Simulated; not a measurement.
# TmCo2, r2SCAN: a self-consistent calculation at fixed positions

Program: an electronic-structure code (development build), plane waves with its own PAW datasets. The cell is a known structure type with other elements put in, at an estimated volume. It was generated, and needn't be a real material.

## Input

Lengths are in Å, energies in eV and positions fractional. Keys for the starting density, mixing and convergence are left out.

```yaml
crystal:
  lattice:
    - [0.0, 3.89147402, 0.0]
    - [3.89147402, 0.0, 0.0]
    - [1.94573701, 1.94573701, -4.72986092]
  atoms:
    - { symbol: Tm, position: [0.0, 0.0, 0.0] }
    - { symbol: Co, position: [0.75, 0.25, 0.5] }
    - { symbol: Co, position: [0.25, 0.75, 0.5] }
kpoints:
  mp_grid: { grid: [5, 5, 4], shift: [0.5, 0.5, 0.0] }
magnetization:
  spin_polarized: false
scf:
  occupations: { method: fermi_dirac }
hamiltonian:
  pseudopotentials: { kind: paw }
  xc: r2scan
basis:
  ecutwfc: 500
```

## Result

- Free energy: -23181.3161 eV per cell, -7727.1054 eV per atom (its zero depends on the PAW datasets)
- Energy extrapolated to zero smearing: -23181.0257 eV per cell
- Valence electrons: 57
- k-points at the start of the run: 51 (the crystal's symmetry wasn't imposed)
- Spin: not polarised

Electrons near each atom are the smooth valence density's integral over a sphere (radii in Å: Tm 1.40, Co 1.39). The spheres may overlap, only waves up to 11 Å⁻¹ are summed, and the values aren't ionic charges.

| Atom | Electrons |
|---|---|
| Tm 1 | 20.78 |
| Co 2 | 16.22 |
| Co 3 | 16.22 |

Long-wave Fourier components of the smooth valence density, as its integral over the cell times exp(-iG·r), in electrons:

| h k l | d, Å | Re | Im |
|---|---|---|---|
| 0 0 1 | 4.730 | -10.8 | 0.00 |
| 0 1 0 | 3.599 | 17.3 | 0.00 |
| 0 1 1 | 3.599 | 17.3 | 0.00 |
| 1 0 0 | 3.599 | 17.3 | 0.00 |
| 1 0 1 | 3.599 | 17.3 | 0.00 |
| 1 1 1 | 2.752 | -8.92 | 0.00 |
| 1 -1 0 | 2.752 | -8.92 | 0.00 |
| 0 1 2 | 2.450 | 13.8 | 0.00 |
| 0 1 -1 | 2.450 | 13.8 | 0.00 |
| 1 0 2 | 2.450 | 13.8 | 0.00 |
| 1 0 -1 | 2.450 | 13.8 | 0.00 |
| 1 1 0 | 2.378 | 35.5 | 0.00 |
| 1 1 2 | 2.378 | 35.5 | 0.00 |
| 1 -1 1 | 2.378 | 35.5 | 0.00 |

This state isn't known to be the ground state.
